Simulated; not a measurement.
# Nb4Pt4Si4, r2SCAN: a self-consistent calculation at fixed positions

Program: an electronic-structure code (development build), plane waves with its own PAW datasets. The cell is strained, with displaced atoms. It was generated, and needn't be a real material.

## Input

Lengths are in Å, energies in eV and positions fractional. Keys for the starting density, mixing and convergence are left out.

```yaml
crystal:
  lattice:
    - [6.144493, -0.008613, 0.081665]
    - [-0.005128, 3.739425, 0.005104]
    - [0.093703, 0.009835, 7.355503]
  atoms:
    - { symbol: Nb, position: [0.031475, 0.285629, 0.192391] }
    - { symbol: Nb, position: [0.486868, 0.789505, 0.627337] }
    - { symbol: Nb, position: [0.49776, 0.288051, 0.34075] }
    - { symbol: Nb, position: [0.979527, 0.731081, 0.840103] }
    - { symbol: Pt, position: [0.130697, 0.259489, 0.551809] }
    - { symbol: Pt, position: [0.359541, 0.793231, 0.051152] }
    - { symbol: Pt, position: [0.622059, 0.307998, 0.910666] }
    - { symbol: Pt, position: [0.848266, 0.766069, 0.433349] }
    - { symbol: Si, position: [0.777486, 0.26604, 0.613981] }
    - { symbol: Si, position: [0.704369, 0.761583, 0.122558] }
    - { symbol: Si, position: [0.297462, 0.217349, 0.892202] }
    - { symbol: Si, position: [0.234022, 0.7904, 0.389827] }
kpoints:
  mp_grid: { grid: [3, 5, 3], shift: [0.5, 0.5, 0.0] }
magnetization:
  spin_polarized: false
scf:
  occupations: { method: methfessel_paxton, width: 0.0436 }
  lower_state_search: "off"
hamiltonian:
  pseudopotentials: { kind: paw }
  xc: r2scan
basis:
  ecutwfc: 500
```

## Result

- Free energy: -70961.8877 eV per cell, -5913.4906 eV per atom (its zero depends on the PAW datasets)
- Energy extrapolated to zero smearing: -70961.8876 eV per cell
- Valence electrons: 140
- k-points at the start of the run: 23
- Spin: not polarised

Electrons near each atom are the smooth valence density's integral over a sphere (radii in Å: Nb 1.40, Pt 1.40, Si 1.40). The spheres may overlap, only waves up to 11 Å⁻¹ are summed, and the values aren't ionic charges.

| Atom | Electrons |
|---|---|
| Nb 1 | 11.43 |
| Nb 2 | 11.71 |
| Nb 3 | 11.69 |
| Nb 4 | 11.36 |
| Pt 5 | 17.77 |
| Pt 6 | 17.88 |
| Pt 7 | 17.78 |
| Pt 8 | 17.73 |
| Si 9 | 4.71 |
| Si 10 | 4.28 |
| Si 11 | 5.35 |
| Si 12 | 4.77 |

Long-wave Fourier components of the smooth valence density, as its integral over the cell times exp(-iG·r), in electrons:

| h k l | d, Å | Re | Im |
|---|---|---|---|
| 0 0 1 | 7.354 | -5.17 | -0.52 |
| 1 0 0 | 6.143 | -2.73 | -1.76 |
| 1 0 1 | 4.776 | -18.6 | -4.62 |
| 1 0 -1 | 4.655 | -12.2 | 0.01 |
| 0 1 0 | 3.739 | -2.60 | 0.41 |
| 0 0 2 | 3.677 | 22.2 | 6.89 |
| 0 1 1 | 3.337 | -5.11 | 1.61 |
| 0 1 -1 | 3.329 | 0.59 | 2.62 |
| 1 -1 0 | 3.198 | 2.06 | -4.05 |
| 1 0 2 | 3.192 | -25.8 | -4.26 |
| 1 1 0 | 3.190 | -4.91 | -4.71 |
| 1 0 -2 | 3.119 | 17.6 | -2.96 |
| 2 0 0 | 3.071 | 16.6 | -0.18 |
| 1 -1 1 | 2.945 | -20.6 | -12.3 |

This state isn't known to be the ground state.
